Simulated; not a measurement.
# Y2Te2, PBEsol: a self-consistent calculation at fixed positions

Program: an electronic-structure code (development build), plane waves with its own PAW datasets. The cell is a known structure type with other elements put in, then strained and with its atoms displaced. It was generated, and needn't be a real material.

## Input

Lengths are in Å, energies in eV and positions fractional. Keys for the starting density, mixing and convergence are left out.

```yaml
crystal:
  lattice:
    - [4.385848, 0.039749, 0.013465]
    - [-2.1585, 3.881672, -0.070689]
    - [0.022001, -0.120664, 7.362601]
  atoms:
    - { symbol: "Y", position: [0.932084, 0.034818, 0.001306] }
    - { symbol: "Y", position: [0.004192, 0.013447, 0.504039] }
    - { symbol: Te, position: [0.381419, 0.586494, 0.24764] }
    - { symbol: Te, position: [0.668429, 0.332061, 0.729777] }
kpoints:
  mp_grid: { grid: [5, 5, 3], shift: [0.0, 0.0, 0.0] }
magnetization:
  spin_polarized: false
scf:
  occupations: { method: fermi_dirac, width: 0.0124 }
  lower_state_search: "off"
hamiltonian:
  pseudopotentials: { kind: paw }
  xc: pbesol
basis:
  ecutwfc: 420
```

## Result

- Free energy: -21397.7048 eV per cell, -5349.4262 eV per atom (its zero depends on the PAW datasets)
- Energy extrapolated to zero smearing: -21397.7039 eV per cell
- Valence electrons: 54
- k-points at the start of the run: 38
- Spin: not polarised

Electrons near each atom are the smooth valence density's integral over a sphere (radii in Å: Y 1.40, Te 1.40). The spheres may overlap, only waves up to 11 Å⁻¹ are summed, and the values aren't ionic charges.

| Atom | Electrons |
|---|---|
| Y 1 | 8.89 |
| Y 2 | 8.90 |
| Te 3 | 14.26 |
| Te 4 | 14.24 |

Long-wave Fourier components of the smooth valence density, as its integral over the cell times exp(-iG·r), in electrons:

| h k l | d, Å | Re | Im |
|---|---|---|---|
| 0 0 1 | 7.359 | -1.64 | 0.04 |
| 0 1 0 | 3.900 | -2.10 | -6.13 |
| 1 0 0 | 3.852 | -1.12 | 4.82 |
| 1 -1 0 | 3.793 | 9.26 | 5.63 |
| 0 0 2 | 3.680 | -9.04 | -3.57 |
| 0 1 -1 | 3.494 | -14.3 | -3.57 |
| 1 0 -1 | 3.428 | 16.1 | -1.33 |
| 1 -1 1 | 3.402 | 18.4 | -3.61 |
| 0 1 1 | 3.400 | 14.7 | 4.38 |
| 1 0 1 | 3.398 | -16.0 | 4.09 |
| 1 -1 -1 | 3.342 | -19.1 | 12.5 |
| 0 1 -2 | 2.721 | 22.2 | 0.42 |
| 1 0 -2 | 2.675 | 17.1 | -0.58 |
| 1 -1 2 | 2.670 | 8.46 | 2.54 |

This state isn't known to be the ground state.
